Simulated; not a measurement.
# W2Li2O8Ni, r2SCAN: a self-consistent calculation at fixed positions

Program: an electronic-structure code (development build), plane waves with its own PAW datasets. The cell is strained, with displaced atoms. It was generated, and needn't be a real material.

## Input

Lengths are in Å, energies in eV and positions fractional. Keys for the starting density, mixing and convergence are left out.

```yaml
crystal:
  lattice:
    - [4.919629, -0.049089, 0.057833]
    - [-2.464109, 5.106467, -0.048358]
    - [0.193163, 2.173551, 5.498581]
  atoms:
    - { symbol: W, position: [0.267978, 0.543186, 0.686782] }
    - { symbol: W, position: [0.711602, 0.44337, 0.339948] }
    - { symbol: Li, position: [0.978893, 0.073642, 0.264361] }
    - { symbol: Li, position: [0.962291, 0.918708, 0.739903] }
    - { symbol: O, position: [0.939181, 0.262517, 0.934062] }
    - { symbol: O, position: [0.007985, 0.777931, 0.081428] }
    - { symbol: O, position: [0.553632, 0.73993, 0.823448] }
    - { symbol: O, position: [0.46728, 0.261494, 0.184216] }
    - { symbol: O, position: [0.600839, 0.708559, 0.327812] }
    - { symbol: O, position: [0.46157, 0.243847, 0.676701] }
    - { symbol: O, position: [0.967047, 0.662991, 0.568974] }
    - { symbol: O, position: [0.927464, 0.28461, 0.457986] }
    - { symbol: Ni, position: [0.516427, 0.997045, 0.995167] }
kpoints:
  mp_grid: { grid: [4, 4, 3], shift: [0.0, 0.0, 0.0] }
magnetization:
  spin_polarized: false
scf:
  occupations: { method: fermi_dirac }
  lower_state_search: "off"
hamiltonian:
  pseudopotentials: { kind: paw }
  xc: r2scan
basis:
  ecutwfc: 500
```

## Result

- Free energy: -31601.2595 eV per cell, -2430.8661 eV per atom (its zero depends on the PAW datasets)
- Energy extrapolated to zero smearing: -31601.1595 eV per cell
- Valence electrons: 100
- k-points at the start of the run: 26
- Spin: not polarised

Electrons near each atom are the smooth valence density's integral over a sphere (radii in Å: W 1.40, Li 1.40, O 0.95, Ni 1.38). The spheres may overlap, only waves up to 11 Å⁻¹ are summed, and the values aren't ionic charges.

| Atom | Electrons |
|---|---|
| W 1 | 12.99 |
| W 2 | 14.48 |
| Li 3 | 3.45 |
| Li 4 | 3.77 |
| O 5 | 5.78 |
| O 6 | 5.73 |
| O 7 | 5.82 |
| O 8 | 5.87 |
| O 9 | 5.85 |
| O 10 | 5.72 |
| O 11 | 5.73 |
| O 12 | 5.92 |
| Ni 13 | 17.51 |

Long-wave Fourier components of the smooth valence density, as its integral over the cell times exp(-iG·r), in electrons:

| h k l | d, Å | Re | Im |
|---|---|---|---|
| 0 0 1 | 5.504 | 4.91 | 1.63 |
| 0 1 0 | 4.732 | -4.94 | -1.30 |
| 0 1 1 | 4.487 | 21.8 | 1.41 |
| 1 -1 0 | 4.411 | -12.0 | -1.20 |
| 1 0 0 | 4.314 | -13.6 | 9.83 |
| 1 0 1 | 3.800 | 1.88 | -1.73 |
| 1 -1 -1 | 3.679 | 4.43 | 7.78 |
| 1 -1 1 | 3.246 | -25.4 | 0.29 |
| 1 0 -1 | 3.097 | -25.7 | -1.72 |
| 0 1 -1 | 3.076 | 28.1 | 1.95 |
| 0 1 2 | 2.878 | 18.1 | -2.40 |
| 0 0 2 | 2.752 | 3.11 | 0.97 |
| 1 -2 -1 | 2.743 | -26.7 | -2.71 |
| 1 1 1 | 2.743 | -22.0 | -0.67 |

This state isn't known to be the ground state.
